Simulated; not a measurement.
# H2I4O2, RPBE: a self-consistent calculation at fixed positions

Program: an electronic-structure code (development build), plane waves with its own PAW datasets. The cell is a known structure type with other elements put in, at an estimated volume, with no exact symmetry. It was generated, and needn't be a real material.

## Input

Lengths are in Å, energies in eV and positions fractional. Keys for the starting density, mixing and convergence are left out.

```yaml
crystal:
  lattice:
    - [0.00458637, 3.63389953, 0.00788236]
    - [7.23428687, -1.80786444, -0.01604385]
    - [1.87939573, -0.01234853, -6.78559539]
  atoms:
    - { symbol: H, position: [0.99914, 0.99258, 0.705766] }
    - { symbol: H, position: [0.982318, 0.003239, 0.288816] }
    - { symbol: I, position: [0.173893, 0.266979, 0.932886] }
    - { symbol: I, position: [0.871273, 0.751653, 0.07051] }
    - { symbol: I, position: [0.137327, 0.315325, 0.414466] }
    - { symbol: I, position: [0.819682, 0.697199, 0.579376] }
    - { symbol: O, position: [0.506133, 0.994709, 0.699792] }
    - { symbol: O, position: [0.511355, 0.995218, 0.285416] }
kpoints:
  mp_grid: { grid: [5, 3, 3], shift: [0.0, 0.0, 0.0] }
magnetization:
  spin_polarized: false
scf:
  occupations: { method: tetrahedron }
  lower_state_search: "off"
hamiltonian:
  pseudopotentials: { kind: paw }
  xc: rpbe
basis:
  ecutwfc: 420
```

## Result

- Free energy: -31245.4047 eV per cell, -3905.6756 eV per atom (its zero depends on the PAW datasets)
- Valence electrons: 82
- k-points at the start of the run: 23
- Spin: not polarised

Electrons near each atom are the smooth valence density's integral over a sphere (radii in Å: H 0.66, I 1.40, O 0.95). The spheres may overlap, only waves up to 11 Å⁻¹ are summed, and the values aren't ionic charges.

| Atom | Electrons |
|---|---|
| H 1 | 0.39 |
| H 2 | 0.40 |
| I 3 | 14.86 |
| I 4 | 14.84 |
| I 5 | 14.84 |
| I 6 | 14.82 |
| O 7 | 5.25 |
| O 8 | 5.25 |

Long-wave Fourier components of the smooth valence density, as its integral over the cell times exp(-iG·r), in electrons:

| h k l | d, Å | Re | Im |
|---|---|---|---|
| 0 1 0 | 6.971 | 0.76 | 0.88 |
| 0 0 1 | 6.782 | -2.26 | -0.94 |
| 0 1 1 | 5.683 | 3.09 | -0.90 |
| 0 1 -1 | 4.316 | 4.94 | -0.56 |
| 1 0 0 | 3.519 | 16.7 | 0.37 |
| 1 -1 0 | 3.513 | 22.4 | 1.73 |
| 0 2 1 | 3.506 | -2.09 | 1.12 |
| 0 2 0 | 3.485 | -28.0 | 4.55 |
| 0 1 2 | 3.434 | 21.0 | -2.38 |
| 0 0 2 | 3.391 | 16.6 | -0.62 |
| 1 -1 -1 | 3.215 | 3.46 | -4.79 |
| 1 0 1 | 3.208 | 2.04 | -5.72 |
| 1 0 -1 | 3.046 | 4.53 | -0.84 |
| 1 -1 1 | 3.032 | 9.29 | -1.37 |

This state isn't known to be the ground state.
